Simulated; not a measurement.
# Na2As4In2Rb4, a composed functional: a self-consistent calculation at fixed positions

Program: an electronic-structure code (development build), plane waves with its own PAW datasets. The cell is a known structure type with other elements put in, at an estimated volume, with no exact symmetry. It was generated, and needn't be a real material.

## Input

Lengths are in Å, energies in eV and positions fractional. Keys for the starting density, mixing and convergence are left out.

```yaml
crystal:
  lattice:
    - [-0.0837696, -0.01931654, 7.08582061]
    - [7.07173809, 0.00679975, -0.08362145]
    - [3.58543084, 8.02563267, -3.60648968]
  atoms:
    - { symbol: Na, position: [0.257344, 0.96657, 0.018181] }
    - { symbol: Na, position: [0.750968, 0.002311, 0.991261] }
    - { symbol: As, position: [0.599277, 0.629751, 0.191875] }
    - { symbol: As, position: [0.388474, 0.382556, 0.789505] }
    - { symbol: As, position: [0.897328, 0.831006, 0.790974] }
    - { symbol: As, position: [0.085588, 0.18537, 0.196082] }
    - { symbol: In, position: [0.765364, 0.512154, 0.000398] }
    - { symbol: In, position: [0.269506, 0.510344, 0.004894] }
    - { symbol: Rb, position: [0.829204, 0.416138, 0.646154] }
    - { symbol: Rb, position: [0.175154, 0.582954, 0.360549] }
    - { symbol: Rb, position: [0.685409, 0.063222, 0.353818] }
    - { symbol: Rb, position: [0.341644, 0.925796, 0.655708] }
kpoints:
  mp_grid: { grid: [3, 3, 3], shift: [0.5, 0.0, 0.5] }
magnetization:
  spin_polarized: false
scf:
  occupations: { method: cold, width: 0.1184 }
  lower_state_search: "off"
hamiltonian:
  pseudopotentials: { kind: paw }
  xc:
    exchange: { pbe: { weight: 1.0, kappa: 0.714, mu: 0.1366 } }
    correlation: { pbe: { weight: 1.0, beta: 0.0409 } }
basis:
  ecutwfc: 420
```

## Result

- Free energy: -46230.1475 eV per cell, -3852.5123 eV per atom (its zero depends on the PAW datasets)
- Energy extrapolated to zero smearing: -46230.1475 eV per cell
- Valence electrons: 140
- k-points at the start of the run: 14
- Spin: not polarised

Electrons near each atom are the smooth valence density's integral over a sphere (radii in Å: Na 1.40, As 1.40, In 1.40, Rb 1.40). The spheres may overlap, only waves up to 11 Å⁻¹ are summed, and the values aren't ionic charges.

| Atom | Electrons |
|---|---|
| Na 1 | 8.28 |
| Na 2 | 8.28 |
| As 3 | 13.98 |
| As 4 | 13.88 |
| As 5 | 13.92 |
| As 6 | 13.91 |
| In 7 | 11.37 |
| In 8 | 11.36 |
| Rb 9 | 7.46 |
| Rb 10 | 7.46 |
| Rb 11 | 7.45 |
| Rb 12 | 7.46 |

Long-wave Fourier components of the smooth valence density, as its integral over the cell times exp(-iG·r), in electrons:

| h k l | d, Å | Re | Im |
|---|---|---|---|
| 0 0 1 | 8.012 | 38.7 | 0.50 |
| 1 0 -1 | 6.492 | -0.82 | 1.16 |
| 0 1 1 | 6.473 | -12.9 | 3.21 |
| 1 0 0 | 6.466 | 0.45 | 0.91 |
| 0 1 0 | 6.464 | -13.2 | 3.69 |
| 1 -1 -1 | 5.065 | -0.33 | -0.16 |
| 1 1 0 | 4.946 | 1.28 | 0.09 |
| 1 -1 -2 | 4.291 | -27.6 | -0.17 |
| 1 0 -2 | 4.276 | 0.69 | -0.89 |
| 1 -1 0 | 4.271 | 24.6 | 5.63 |
| 0 1 2 | 4.266 | -3.26 | 3.95 |
| 0 1 -1 | 4.258 | -2.22 | 2.67 |
| 1 0 1 | 4.254 | -0.59 | -0.60 |
| 1 1 -1 | 4.214 | 30.2 | -1.86 |

This state isn't known to be the ground state.
